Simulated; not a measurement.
# Pd2P2Y, LDA with spin-orbit coupling: a self-consistent calculation at fixed positions

Program: an electronic-structure code (development build), plane waves with its own PAW datasets. The cell is a known structure type with other elements put in, then strained and with its atoms displaced. It was generated, and needn't be a real material.

## Input

Lengths are in Å, energies in eV and positions fractional. Keys for the starting density, mixing and convergence are left out.

```yaml
crystal:
  lattice:
    - [1.998326, 3.49767, -0.037236]
    - [-2.062019, 3.534444, 0.007244]
    - [-0.075301, -0.029314, 7.045666]
  atoms:
    - { symbol: Pd, position: [0.318824, 0.343776, 0.647453], spin: 1, spin_axis: [-0.01069, -0.00416, 0.99993] }
    - { symbol: Pd, position: [0.602781, 0.685965, 0.402647], spin: 1, spin_axis: [-0.01069, -0.00416, 0.99993] }
    - { symbol: P, position: [0.316225, 0.311621, 0.253393] }
    - { symbol: P, position: [0.685102, 0.667387, 0.728079] }
    - { symbol: "Y", position: [0.037353, 0.956498, 0.003258] }
kpoints:
  mp_grid: { grid: [5, 5, 3], shift: [0.0, 0.5, 0.0] }
magnetization:
  noncollinear: true
  spin_orbit: true
scf:
  occupations: { method: gaussian, width: 0.1705 }
hamiltonian:
  pseudopotentials: { kind: paw_fr }
  xc: lda
basis:
  ecutwfc: 420
```

## Result

- Free energy: -18895.0460 eV per cell, -3779.0092 eV per atom (its zero depends on the PAW datasets)
- Energy extrapolated to zero smearing: -18895.0220 eV per cell
- Valence electrons: 57
- k-points at the start of the run: 75
- Spin: spinor wavefunctions, with every site's spin moment under 0.01 μB

Electrons near each atom are the smooth valence density's integral over a sphere (radii in Å: Pd 1.40, P 1.39, Y 1.40). The spheres may overlap, only waves up to 11 Å⁻¹ are summed, and the values aren't ionic charges.

| Atom | Electrons |
|---|---|
| Pd 1 | 17.40 |
| Pd 2 | 17.36 |
| P 3 | 4.48 |
| P 4 | 4.85 |
| Y 5 | 8.80 |

Long-wave Fourier components of the smooth valence density, as its integral over the cell times exp(-iG·r), in electrons:

| h k l | d, Å | Re | Im |
|---|---|---|---|
| 0 0 1 | 7.044 | -14.8 | 3.46 |
| 0 1 0 | 3.543 | -8.47 | 2.70 |
| 0 0 2 | 3.522 | 2.33 | -1.02 |
| 1 1 0 | 3.515 | -6.82 | -1.46 |
| 1 0 0 | 3.488 | -11.6 | -5.42 |
| 0 1 1 | 3.184 | 24.3 | -4.82 |
| 1 1 -1 | 3.157 | 23.8 | 7.12 |
| 1 0 -1 | 3.155 | 6.96 | -2.28 |
| 0 1 -1 | 3.147 | 2.28 | 1.19 |
| 1 1 1 | 3.135 | -0.33 | 0.52 |
| 1 0 1 | 3.098 | 25.4 | 0.49 |
| 0 1 2 | 2.517 | -11.0 | 8.25 |
| 1 0 -2 | 2.507 | 17.3 | 7.14 |
| 1 1 -2 | 2.499 | -10.6 | -8.05 |

This state isn't known to be the ground state.
